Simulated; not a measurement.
# Ca2Cd2As2, PBE: a self-consistent calculation at fixed positions

Program: an electronic-structure code (development build), plane waves with its own PAW datasets. The cell is a known structure type with other elements put in, then strained and with its atoms displaced. It was generated, and needn't be a real material.

## Input

Lengths are in Å, energies in eV and positions fractional. Keys for the starting density, mixing and convergence are left out.

```yaml
crystal:
  lattice:
    - [4.339568, 0.021779, 0.002337]
    - [-2.150923, 3.608633, 0.04]
    - [0.005653, 0.115012, 10.223016]
  atoms:
    - { symbol: Ca, position: [0.051909, 0.015338, 0.98821] }
    - { symbol: Ca, position: [0.979527, 0.986497, 0.494142] }
    - { symbol: Cd, position: [0.340953, 0.68312, 0.74445] }
    - { symbol: Cd, position: [0.663962, 0.304015, 0.251941] }
    - { symbol: As, position: [0.3092, 0.662074, 0.242519] }
    - { symbol: As, position: [0.663953, 0.29912, 0.746444] }
kpoints:
  mp_grid: { grid: [5, 5, 2], shift: [0.0, 0.0, 0.0] }
magnetization:
  spin_polarized: false
scf:
  occupations: { method: methfessel_paxton, width: 0.2474 }
  lower_state_search: "off"
hamiltonian:
  pseudopotentials: { kind: paw }
  xc: pbe
basis:
  ecutwfc: 420
```

## Result

- Free energy: -29856.0395 eV per cell, -4976.0066 eV per atom (its zero depends on the PAW datasets)
- Energy extrapolated to zero smearing: -29856.0420 eV per cell
- Valence electrons: 90
- k-points at the start of the run: 26
- Spin: not polarised

Electrons near each atom are the smooth valence density's integral over a sphere (radii in Å: Ca 1.40, Cd 1.40, As 1.40). The spheres may overlap, only waves up to 11 Å⁻¹ are summed, and the values aren't ionic charges.

| Atom | Electrons |
|---|---|
| Ca 1 | 8.32 |
| Ca 2 | 8.32 |
| Cd 3 | 19.12 |
| Cd 4 | 19.07 |
| As 5 | 14.27 |
| As 6 | 14.33 |

Long-wave Fourier components of the smooth valence density, as its integral over the cell times exp(-iG·r), in electrons:

| h k l | d, Å | Re | Im |
|---|---|---|---|
| 0 0 1 | 10.221 | -0.57 | 0.34 |
| 0 0 2 | 5.111 | -44.6 | -0.83 |
| 1 0 0 | 3.739 | -13.6 | -1.87 |
| 1 -1 0 | 3.705 | -19.7 | 0.35 |
| 0 1 0 | 3.619 | -7.86 | -1.68 |
| 1 0 1 | 3.525 | 5.47 | -5.12 |
| 1 0 -1 | 3.497 | -5.40 | -1.39 |
| 1 -1 -1 | 3.495 | 6.55 | -2.28 |
| 1 -1 1 | 3.471 | -6.37 | -0.48 |
| 0 1 1 | 3.436 | -7.24 | 0.82 |
| 0 0 3 | 3.407 | 1.12 | 0.69 |
| 0 1 -1 | 3.387 | 7.27 | -2.26 |
| 1 0 2 | 3.035 | 32.6 | 1.52 |
| 1 -1 -2 | 3.015 | 38.0 | -4.72 |

This state isn't known to be the ground state.
